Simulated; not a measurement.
# Cd2H4O4, PBEsol with spin-orbit coupling: a self-consistent calculation at fixed positions

Program: an electronic-structure code (development build), plane waves with its own PAW datasets. The cell comes from a database entry, at a slightly scaled volume.

## Input

Lengths are in Å, energies in eV and positions fractional. Keys for the starting density, mixing and convergence are left out.

```yaml
crystal:
  lattice:
    - [-0.090951, 0.0, 3.427337]
    - [5.704843, 0.0, 0.0]
    - [2.806946, 5.148358, 1.713669]
  atoms:
    - { symbol: Cd, position: [0.84746, 0.84746, 0.30508] }
    - { symbol: Cd, position: [0.15254, 0.15254, 0.69492] }
    - { symbol: H, position: [0.162532, 0.675914, 0.67609] }
    - { symbol: H, position: [0.838622, 0.352004, 0.32391] }
    - { symbol: H, position: [0.832, 0.5, 0.0] }
    - { symbol: O, position: [0.489, 0.115, 0.0] }
    - { symbol: O, position: [0.2154, 0.5994, 0.5592] }
    - { symbol: O, position: [0.7746, 0.1586, 0.4408] }
    - { symbol: H, position: [0.25, 0.666, 0.0] }
    - { symbol: O, position: [0.942, 0.687, 0.0] }
kpoints:
  mp_grid: { grid: [6, 4, 4], shift: [0.5, 0.5, 0.0] }
magnetization:
  noncollinear: true
  spin_orbit: true
scf:
  occupations: { method: fermi_dirac }
hamiltonian:
  pseudopotentials: { kind: paw_fr }
  xc: pbesol
basis:
  ecutwfc: 420
```

## Result

- Free energy: -18677.4176 eV per cell, -1867.7418 eV per atom (its zero depends on the PAW datasets)
- Energy extrapolated to zero smearing: -18677.4155 eV per cell
- Valence electrons: 68
- k-points at the start of the run: 48
- Spin: spinor wavefunctions, with every site's spin moment under 0.01 μB

Electrons near each atom are the smooth valence density's integral over a sphere (radii in Å: Cd 1.40, H 0.66, O 0.95). The spheres may overlap, only waves up to 11 Å⁻¹ are summed, and the values aren't ionic charges.

| Atom | Electrons |
|---|---|
| Cd 1 | 18.72 |
| Cd 2 | 18.72 |
| H 3 | 1.04 |
| H 4 | 1.04 |
| H 5 | 0.71 |
| O 6 | 5.46 |
| O 7 | 5.80 |
| O 8 | 5.80 |
| H 9 | 0.82 |
| O 10 | 5.80 |

Long-wave Fourier components of the smooth valence density, as its integral over the cell times exp(-iG·r), in electrons:

| h k l | d, Å | Re | Im |
|---|---|---|---|
| 0 0 1 | 5.148 | -10.1 | 0.00 |
| 0 1 0 | 4.989 | 18.3 | 0.48 |
| 0 1 1 | 4.989 | 18.3 | 0.48 |
| 1 0 0 | 3.252 | 18.5 | 1.31 |
| 1 0 1 | 3.252 | 18.5 | 1.31 |
| 1 -1 0 | 2.973 | 15.1 | -1.99 |
| 0 1 2 | 2.941 | -20.3 | 4.71 |
| 0 1 -1 | 2.941 | -20.3 | 4.71 |
| 1 1 1 | 2.904 | 12.7 | -0.40 |
| 0 2 1 | 2.851 | 25.2 | 0.97 |
| 1 -1 -1 | 2.574 | -5.69 | -11.9 |
| 1 -1 1 | 2.574 | -5.69 | -11.9 |
| 0 0 2 | 2.574 | -4.46 | 0.00 |
| 1 1 0 | 2.529 | -8.19 | 10.3 |

This state isn't known to be the ground state.
